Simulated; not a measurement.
# ReCu2Cl6, revPBE: a self-consistent calculation at fixed positions

Program: an electronic-structure code (development build), plane waves with its own PAW datasets. The cell is a known structure type with other elements put in, then strained and with its atoms displaced. It was generated, and needn't be a real material.

## Input

Lengths are in Å, energies in eV and positions fractional. Keys for the starting density, mixing and convergence are left out.

```yaml
crystal:
  lattice:
    - [6.525026, -0.114888, 0.084339]
    - [-3.362009, 5.670806, 0.122922]
    - [-3.224122, 2.090302, 5.620858]
  atoms:
    - { symbol: Re, position: [0.464064, 0.526527, 0.440269] }
    - { symbol: Cu, position: [0.830981, 0.212005, 0.32008] }
    - { symbol: Cu, position: [0.228503, 0.759126, 0.756573] }
    - { symbol: Cl, position: [0.368045, 0.261533, 0.25443] }
    - { symbol: Cl, position: [0.687528, 0.8645, 0.209404] }
    - { symbol: Cl, position: [0.152016, 0.59876, 0.24172] }
    - { symbol: Cl, position: [0.645532, 0.70284, 0.803277] }
    - { symbol: Cl, position: [0.299468, 0.177024, 0.758053] }
    - { symbol: Cl, position: [0.779829, 0.365857, 0.684958] }
kpoints:
  mp_grid: { grid: [4, 4, 3], shift: [0.5, 0.5, 0.0] }
magnetization:
  spin_polarized: false
scf:
  occupations: { method: methfessel_paxton, width: 0.0112 }
  lower_state_search: "off"
hamiltonian:
  pseudopotentials: { kind: paw }
  xc: revpbe
basis:
  ecutwfc: 420
```

## Result

- Free energy: -30628.3669 eV per cell, -3403.1519 eV per atom (its zero depends on the PAW datasets)
- Energy extrapolated to zero smearing: -30628.3670 eV per cell
- Valence electrons: 95
- k-points at the start of the run: 24
- Spin: not polarised

Electrons near each atom are the smooth valence density's integral over a sphere (radii in Å: Re 1.40, Cu 1.40, Cl 1.28). The spheres may overlap, only waves up to 11 Å⁻¹ are summed, and the values aren't ionic charges.

| Atom | Electrons |
|---|---|
| Re 1 | 14.26 |
| Cu 2 | 18.14 |
| Cu 3 | 17.90 |
| Cl 4 | 6.25 |
| Cl 5 | 6.42 |
| Cl 6 | 6.66 |
| Cl 7 | 6.13 |
| Cl 8 | 6.28 |
| Cl 9 | 6.28 |

Long-wave Fourier components of the smooth valence density, as its integral over the cell times exp(-iG·r), in electrons:

| h k l | d, Å | Re | Im |
|---|---|---|---|
| 0 0 1 | 5.599 | -16.6 | -3.22 |
| 1 -1 -1 | 5.431 | -25.1 | 0.20 |
| 1 0 0 | 5.353 | -7.91 | -3.55 |
| 0 1 0 | 5.224 | -10.8 | 0.39 |
| 0 1 1 | 4.793 | -15.2 | 10.7 |
| 1 -1 0 | 4.718 | -12.4 | 11.2 |
| 1 0 -1 | 4.522 | -16.6 | -2.01 |
| 1 0 1 | 3.436 | 24.8 | -6.58 |
| 1 -1 -2 | 3.397 | 33.9 | -0.93 |
| 1 -2 -1 | 3.294 | 27.2 | -0.21 |
| 0 1 -1 | 3.269 | 31.8 | 8.48 |
| 2 -1 -1 | 3.260 | 23.6 | -4.37 |
| 1 1 0 | 3.192 | 28.1 | -1.30 |
| 0 1 2 | 2.959 | -0.24 | -5.53 |

This state isn't known to be the ground state.
